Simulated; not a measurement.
# Tm2S6Ru2K2, a composed functional: a self-consistent calculation at fixed positions

Program: an electronic-structure code (development build), plane waves with its own PAW datasets. The cell is a known structure type with other elements put in, at an estimated volume. It was generated, and needn't be a real material.

## Input

Lengths are in Å, energies in eV and positions fractional. Keys for the starting density, mixing and convergence are left out.

```yaml
crystal:
  lattice:
    - [4.078036, 0.0, 0.0]
    - [2.039018, -6.934952, 0.0]
    - [0.0, 0.0, -10.545489]
  atoms:
    - { symbol: Tm, position: [0.0, 0.0, 0.5] }
    - { symbol: Tm, position: [0.0, 0.0, 0.0] }
    - { symbol: S, position: [0.9345, 0.131, 0.75] }
    - { symbol: S, position: [0.0655, 0.869, 0.25] }
    - { symbol: Ru, position: [0.53336, 0.93328, 0.75] }
    - { symbol: Ru, position: [0.46664, 0.06672, 0.25] }
    - { symbol: K, position: [0.7432, 0.5136, 0.25] }
    - { symbol: K, position: [0.2568, 0.4864, 0.75] }
    - { symbol: S, position: [0.62719, 0.74562, 0.5661] }
    - { symbol: S, position: [0.37281, 0.25438, 0.0661] }
    - { symbol: S, position: [0.37281, 0.25438, 0.4339] }
    - { symbol: S, position: [0.62719, 0.74562, 0.9339] }
kpoints:
  mp_grid: { grid: [5, 3, 2], shift: [0.5, 0.5, 0.5] }
magnetization:
  spin_polarized: false
scf:
  occupations: { method: fermi_dirac }
  lower_state_search: standard
hamiltonian:
  pseudopotentials: { kind: paw }
  xc: { exchange: r2scan, correlation: pbesol }
total_charge: 1
basis:
  ecutwfc: 500
```

## Result

- Free energy: -46229.3458 eV per cell, -3852.4455 eV per atom (its zero depends on the PAW datasets)
- Energy extrapolated to zero smearing: -46229.0197 eV per cell
- Valence electrons: 131
- k-points at the start of the run: 8
- Spin: not polarised

Electrons near each atom are the smooth valence density's integral over a sphere (radii in Å: Tm 1.40, S 1.32, Ru 1.40, K 1.40). The spheres may overlap, only waves up to 11 Å⁻¹ are summed, and the values aren't ionic charges.

| Atom | Electrons |
|---|---|
| Tm 1 | 20.77 |
| Tm 2 | 20.77 |
| S 3 | 5.36 |
| S 4 | 5.36 |
| Ru 5 | 15.00 |
| Ru 6 | 15.00 |
| K 7 | 7.82 |
| K 8 | 7.82 |
| S 9 | 5.35 |
| S 10 | 5.35 |
| S 11 | 5.35 |
| S 12 | 5.35 |

Long-wave Fourier components of the smooth valence density, as its integral over the cell times exp(-iG·r), in electrons:

| h k l | d, Å | Re | Im |
|---|---|---|---|
| 0 1 0 | 6.935 | 58.9 | 0.00 |
| 0 1 1 | 5.794 | -10.7 | 0.00 |
| 0 1 -1 | 5.794 | 10.7 | 0.00 |
| 0 0 2 | 5.273 | 2.08 | 0.00 |
| 0 1 2 | 4.197 | 21.7 | 0.00 |
| 0 1 -2 | 4.197 | 21.7 | 0.00 |
| 1 0 0 | 3.912 | 8.77 | 0.00 |
| 1 1 0 | 3.912 | 8.77 | 0.00 |
| 1 0 1 | 3.668 | 0.26 | 0.00 |
| 1 0 -1 | 3.668 | -0.26 | 0.00 |
| 1 1 1 | 3.668 | -0.26 | 0.00 |
| 1 1 -1 | 3.668 | 0.26 | 0.00 |
| 0 2 0 | 3.467 | 45.9 | 0.00 |
| 0 2 1 | 3.294 | -10.8 | 0.00 |

This state isn't known to be the ground state.
